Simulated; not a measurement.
# Ti2Ge2N2, a composed functional: a self-consistent calculation at fixed positions

Program: an electronic-structure code (development build), plane waves with its own PAW datasets. The cell is a known structure type with other elements put in, then strained and with its atoms displaced. It was generated, and needn't be a real material.

## Input

Lengths are in Å, energies in eV and positions fractional. Keys for the starting density, mixing and convergence are left out.

```yaml
crystal:
  lattice:
    - [3.281408, -0.003703, -0.016879]
    - [-0.003703, 3.28463, 0.012268]
    - [-0.037449, 0.027217, 7.20812]
  atoms:
    - { symbol: Ti, position: [0.238351, 0.264429, 0.247678] }
    - { symbol: Ti, position: [0.776502, 0.753399, 0.750408] }
    - { symbol: Ge, position: [0.744291, 0.214947, 0.010653] }
    - { symbol: Ge, position: [0.295883, 0.759126, 0.005437] }
    - { symbol: "N", position: [0.239821, 0.274544, 0.613006] }
    - { symbol: "N", position: [0.733835, 0.75221, 0.386547] }
kpoints:
  mp_grid: { grid: [3, 3, 2], shift: [0, 0, 0] }
magnetization:
  spin_polarized: false
scf:
  occupations: { method: methfessel_paxton, width: 0.0275 }
hamiltonian:
  pseudopotentials: { kind: paw }
  xc: { exchange: pbe, correlation: pbe, exx: { coeff: 0.257 } }
basis:
  ecutwfc: 420
```

## Result

The hybrid ran on the mesh above. Its free energy and density were then corrected to a 6×6×3 mesh, by adding the change that a PBE run showed between the two meshes.

- Free energy: -14352.0088 eV per cell, -2392.0015 eV per atom (its zero depends on the PAW datasets)
- Valence electrons: 62
- k-points at the start of the run: 10
- Spin: not polarised

Electrons near each atom are the smooth valence density's integral over a sphere (radii in Å: Ti 1.40, Ge 1.40, N 1.02). The spheres may overlap, only waves up to 11 Å⁻¹ are summed, and the values aren't ionic charges.

| Atom | Electrons |
|---|---|
| Ti 1 | 11.07 |
| Ti 2 | 10.91 |
| Ge 3 | 14.19 |
| Ge 4 | 14.19 |
| N 5 | 4.40 |
| N 6 | 4.40 |

Long-wave Fourier components of the smooth valence density, as its integral over the cell times exp(-iG·r), in electrons:

| h k l | d, Å | Re | Im |
|---|---|---|---|
| 0 0 1 | 7.208 | 18.9 | -1.33 |
| 0 0 2 | 3.604 | 5.87 | -2.35 |
| 0 1 0 | 3.285 | 1.79 | 0.26 |
| 1 0 0 | 3.281 | -1.57 | 0.27 |
| 1 0 -1 | 2.998 | 6.60 | -0.86 |
| 0 1 1 | 2.997 | -7.31 | 0.40 |
| 0 1 -1 | 2.980 | 13.3 | -0.17 |
| 1 0 1 | 2.975 | -12.5 | 1.44 |
| 1 0 -2 | 2.439 | 0.89 | 0.61 |
| 0 1 2 | 2.437 | -3.44 | 0.45 |
| 0 1 -2 | 2.419 | 8.84 | 0.01 |
| 1 0 2 | 2.414 | -9.15 | 0.10 |
| 0 0 3 | 2.403 | 18.8 | -2.53 |
| 1 -1 0 | 2.324 | -0.11 | 4.34 |

This state isn't known to be the ground state.
